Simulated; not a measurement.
# LiNiH2, LDA with spin-orbit coupling: a self-consistent calculation at fixed positions

Program: an electronic-structure code (development build), plane waves with its own PAW datasets. The cell is a known structure type with other elements put in, at an estimated volume. It was generated, and needn't be a real material.

## Input

Lengths are in Å, energies in eV and positions fractional. Keys for the starting density, mixing and convergence are left out.

```yaml
crystal:
  lattice:
    - [1.342436, 2.325166, 0.0]
    - [-1.342436, 2.325166, 0.0]
    - [0.0, -1.550107, 4.543341]
  atoms:
    - { symbol: Li, position: [0.0, 0.0, 0.0] }
    - { symbol: Ni, position: [0.5, 0.5, 0.5], spin: 2, spin_axis: [0.0, -0.32291, 0.94643] }
    - { symbol: H, position: [0.2375, 0.2375, 0.7125] }
    - { symbol: H, position: [0.7625, 0.7625, 0.2875] }
kpoints:
  mp_grid: { grid: [8, 8, 4], shift: [0.5, 0.5, 0.0] }
magnetization:
  noncollinear: true
  spin_orbit: true
scf:
  occupations: { method: fermi_dirac, width: 0.0167 }
hamiltonian:
  pseudopotentials: { kind: paw_fr }
  xc: lda
basis:
  ecutwfc: 420
```

## Result

- Free energy: -6007.6256 eV per cell, -1501.9064 eV per atom (its zero depends on the PAW datasets)
- Energy extrapolated to zero smearing: -6007.6253 eV per cell
- Valence electrons: 23
- k-points at the start of the run: 76
- Spin: spinor wavefunctions, with every site's spin moment under 0.01 μB

Electrons near each atom are the smooth valence density's integral over a sphere (radii in Å: Li 1.40, Ni 1.38, H 0.66). The spheres may overlap, only waves up to 11 Å⁻¹ are summed, and the values aren't ionic charges.

| Atom | Electrons |
|---|---|
| Li 1 | 3.07 |
| Ni 2 | 17.95 |
| H 3 | 0.65 |
| H 4 | 0.65 |

Long-wave Fourier components of the smooth valence density, as its integral over the cell times exp(-iG·r), in electrons:

| h k l | d, Å | Re | Im |
|---|---|---|---|
| 0 0 1 | 4.543 | -13.9 | 0.00 |
| 0 1 0 | 2.292 | -9.94 | 0.00 |
| 1 0 0 | 2.292 | -9.94 | 0.00 |
| 1 1 -1 | 2.292 | -9.94 | 0.00 |
| 0 0 2 | 2.272 | 12.2 | 0.00 |
| 0 1 -1 | 2.201 | 12.0 | 0.00 |
| 1 0 -1 | 2.201 | 12.0 | 0.00 |
| 1 1 0 | 2.201 | 11.9 | 0.00 |
| 0 1 1 | 1.921 | 12.3 | 0.00 |
| 1 0 1 | 1.921 | 12.3 | 0.00 |
| 1 1 -2 | 1.921 | 12.3 | 0.00 |
| 1 1 1 | 1.769 | -7.75 | 0.00 |
| 0 1 -2 | 1.769 | -7.76 | 0.00 |
| 1 0 -2 | 1.769 | -7.76 | 0.00 |

This state isn't known to be the ground state.
